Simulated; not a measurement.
# Mn2Cl6Rb2, HSE06: a self-consistent calculation at fixed positions

Program: an electronic-structure code (development build), plane waves with its own PAW datasets. The cell is a known structure type with other elements put in, then strained and with its atoms displaced. It was generated, and needn't be a real material.

## Input

Lengths are in Å, energies in eV and positions fractional. Keys for the starting density, mixing and convergence are left out.

```yaml
crystal:
  lattice:
    - [3.762222, 6.48078, 0.028534]
    - [-3.727848, 6.460934, 0.096994]
    - [-0.057503, 0.060874, 6.323175]
  atoms:
    - { symbol: Mn, position: [0.997507, 0.002519, 0.00476] }
    - { symbol: Mn, position: [0.012331, 0.996332, 0.516726] }
    - { symbol: Cl, position: [0.16537, 0.166059, 0.256771] }
    - { symbol: Cl, position: [0.858228, 0.332518, 0.760314] }
    - { symbol: Cl, position: [0.690853, 0.156699, 0.260863] }
    - { symbol: Cl, position: [0.835813, 0.825258, 0.746107] }
    - { symbol: Cl, position: [0.173297, 0.661794, 0.236845] }
    - { symbol: Cl, position: [0.337703, 0.835144, 0.750275] }
    - { symbol: Rb, position: [0.333558, 0.326123, 0.757221] }
    - { symbol: Rb, position: [0.659866, 0.670574, 0.266633] }
kpoints:
  mp_grid: { grid: [2, 2, 2], shift: [0, 0, 0] }
magnetization:
  spin_polarized: false
scf:
  occupations: { method: fermi_dirac }
hamiltonian:
  pseudopotentials: { kind: paw }
  xc: hse06
basis:
  ecutwfc: 420
```

## Result

The hybrid ran on the mesh above. Its free energy and density were then corrected to a 3×3×3 mesh, by adding the change that a PBE run showed between the two meshes.

- Free energy: -20824.2033 eV per cell, -2082.4203 eV per atom (its zero depends on the PAW datasets)
- Valence electrons: 90
- k-points at the start of the run: 8
- Spin: not polarised

Electrons near each atom are the smooth valence density's integral over a sphere (radii in Å: Mn 1.40, Cl 1.28, Rb 1.40). The spheres may overlap, only waves up to 11 Å⁻¹ are summed, and the values aren't ionic charges.

| Atom | Electrons |
|---|---|
| Mn 1 | 13.76 |
| Mn 2 | 13.76 |
| Cl 3 | 6.18 |
| Cl 4 | 6.18 |
| Cl 5 | 6.19 |
| Cl 6 | 6.17 |
| Cl 7 | 6.18 |
| Cl 8 | 6.18 |
| Rb 9 | 7.42 |
| Rb 10 | 7.42 |

Long-wave Fourier components of the smooth valence density, as the integral over the cell of the density times exp(-iG·r), in electrons:

| h k l | d, Å | Re | Im |
|---|---|---|---|
| 1 0 0 | 6.497 | 27.0 | -1.20 |
| 1 1 0 | 6.470 | 25.1 | -1.96 |
| 0 1 0 | 6.466 | 26.3 | 0.27 |
| 0 0 1 | 6.322 | -0.27 | 1.08 |
| 0 1 1 | 4.579 | 1.04 | -0.07 |
| 1 1 1 | 4.566 | -0.46 | 0.37 |
| 1 0 -1 | 4.545 | -1.38 | -1.22 |
| 1 0 1 | 4.517 | 2.71 | 1.19 |
| 1 1 -1 | 4.478 | 1.60 | 2.23 |
| 0 1 -1 | 4.464 | -2.10 | -1.57 |
| 2 1 0 | 3.747 | 24.1 | -1.17 |
| 1 -1 0 | 3.744 | 24.3 | 1.17 |
| 1 2 0 | 3.729 | 24.2 | -0.36 |
| 2 0 0 | 3.249 | 5.68 | 0.00 |

This state isn't known to be the ground state. Spin polarisation was switched off, and a magnetic state may lie much lower.
